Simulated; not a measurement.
# LuGe2, PBE: a self-consistent calculation at fixed positions

Program: an electronic-structure code (development build), plane waves with its own PAW datasets. The cell is a known structure type with other elements put in, at an estimated volume. It was generated, and needn't be a real material.

## Input

Lengths are in Å, energies in eV and positions fractional. Keys for the starting density, mixing and convergence are left out.

```yaml
crystal:
  lattice:
    - [3.813791, 0.0, 0.0]
    - [-1.906895, 3.302845, 0.0]
    - [0.0, 0.0, 4.118894]
  atoms:
    - { symbol: Lu, position: [0.0, 0.0, 0.0] }
    - { symbol: Ge, position: [0.3333, 0.6667, 0.5] }
    - { symbol: Ge, position: [0.6666, 0.3333, 0.5] }
kpoints:
  mp_grid: { grid: [5, 5, 5], shift: [0.0, 0.0, 0.0] }
magnetization:
  spin_polarized: false
scf:
  occupations: { method: fermi_dirac }
  lower_state_search: "off"
hamiltonian:
  pseudopotentials: { kind: paw }
  xc: pbe
basis:
  ecutwfc: 420
```

## Result

- Free energy: -23321.8479 eV per cell, -7773.9493 eV per atom (its zero depends on the PAW datasets)
- Energy extrapolated to zero smearing: -23321.8357 eV per cell
- Valence electrons: 53
- k-points at the start of the run: 27
- Spin: not polarised

Electrons near each atom are the smooth valence density's integral over a sphere (radii in Å: Lu 1.40, Ge 1.40). The spheres may overlap, only waves up to 11 Å⁻¹ are summed, and the values aren't ionic charges.

| Atom | Electrons |
|---|---|
| Lu 1 | 23.01 |
| Ge 2 | 13.78 |
| Ge 3 | 13.78 |

Long-wave Fourier components of the smooth valence density, as its integral over the cell times exp(-iG·r), in electrons:

| h k l | d, Å | Re | Im |
|---|---|---|---|
| 0 0 1 | 4.119 | -2.49 | 0.00 |
| 0 1 0 | 3.303 | 7.88 | 0.00 |
| 1 0 0 | 3.303 | 7.87 | 0.00 |
| 1 -1 0 | 3.303 | 7.87 | 0.00 |
| 0 1 1 | 2.577 | 24.3 | 0.00 |
| 0 1 -1 | 2.577 | 24.3 | 0.00 |
| 1 0 1 | 2.577 | 24.4 | 0.00 |
| 1 0 -1 | 2.577 | 24.4 | 0.00 |
| 1 -1 1 | 2.577 | 24.4 | 0.00 |
| 1 -1 -1 | 2.577 | 24.4 | 0.00 |
| 0 0 2 | 2.059 | 27.8 | 0.00 |
| 1 1 0 | 1.907 | 25.9 | 0.00 |
| 1 -2 0 | 1.907 | 25.9 | 0.00 |
| 2 -1 0 | 1.907 | 25.9 | 0.01 |

This state isn't known to be the ground state.
